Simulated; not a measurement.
# F6KMoTl2, RPBE: a self-consistent calculation at fixed positions

Program: an electronic-structure code (development build), plane waves with its own PAW datasets. The cell is a crystal's, with a point defect. It was generated, and needn't be a real material.

## Input

Lengths are in Å, energies in eV and positions fractional. Keys for the starting density, mixing and convergence are left out.

```yaml
crystal:
  lattice:
    - [0.005476, 4.412589, 4.486526]
    - [4.458418, 0.022467, 4.469535]
    - [4.523716, 4.460896, -0.042831]
  atoms:
    - { symbol: F, position: [0.777124, 0.232844, 0.240554] }
    - { symbol: F, position: [0.221929, 0.773733, 0.218229] }
    - { symbol: F, position: [0.216893, 0.779907, 0.771271] }
    - { symbol: F, position: [0.757226, 0.242582, 0.773417] }
    - { symbol: F, position: [0.225733, 0.226651, 0.770156] }
    - { symbol: F, position: [0.771854, 0.769736, 0.224] }
    - { symbol: K, position: [0.486537, 0.503437, 0.505266] }
    - { symbol: Mo, position: [0.242155, 0.248367, 0.25175] }
    - { symbol: Tl, position: [0.741833, 0.747194, 0.750499] }
    - { symbol: Tl, position: [0.022732, 0.972694, 0.007923] }
kpoints:
  mp_grid: { grid: [4, 4, 4], shift: [0.0, 0.5, 0.5] }
magnetization:
  spin_polarized: false
scf:
  occupations: { method: fermi_dirac }
  lower_state_search: "off"
hamiltonian:
  pseudopotentials: { kind: paw }
  xc: rpbe
basis:
  ecutwfc: 420
```

## Result

- Free energy: -34278.2465 eV per cell, -3427.8247 eV per atom (its zero depends on the PAW datasets)
- Energy extrapolated to zero smearing: -34277.9630 eV per cell
- Valence electrons: 91
- k-points at the start of the run: 32
- Spin: not polarised

Electrons near each atom are the smooth valence density's integral over a sphere (radii in Å: F 0.96, K 1.40, Mo 1.40, Tl 1.40). The spheres may overlap, only waves up to 11 Å⁻¹ are summed, and the values aren't ionic charges.

| Atom | Electrons |
|---|---|
| F 1 | 6.68 |
| F 2 | 6.84 |
| F 3 | 6.77 |
| F 4 | 6.68 |
| F 5 | 6.72 |
| F 6 | 6.72 |
| K 7 | 8.00 |
| Mo 8 | 12.09 |
| Tl 9 | 11.08 |
| Tl 10 | 12.08 |

Long-wave Fourier components of the smooth valence density, as its integral over the cell times exp(-iG·r), in electrons:

| h k l | d, Å | Re | Im |
|---|---|---|---|
| 0 0 1 | 5.223 | 8.22 | -1.13 |
| 1 1 1 | 5.157 | 7.90 | 0.67 |
| 1 0 0 | 5.147 | 8.63 | -2.72 |
| 0 1 0 | 5.122 | 7.62 | 0.70 |
| 1 1 0 | 4.499 | 9.55 | -0.90 |
| 0 1 1 | 4.488 | 9.33 | 1.64 |
| 1 0 1 | 4.425 | 9.40 | -3.27 |
| 1 0 -1 | 3.199 | 17.8 | 0.83 |
| 1 1 2 | 3.176 | 17.7 | 1.25 |
| 0 1 -1 | 3.164 | 17.4 | 2.84 |
| 1 2 1 | 3.156 | 17.1 | 2.63 |
| 2 1 1 | 3.146 | 17.3 | -0.98 |
| 1 -1 0 | 3.126 | 17.0 | -3.01 |
| 0 1 2 | 2.727 | 2.46 | 2.21 |

This state isn't known to be the ground state.
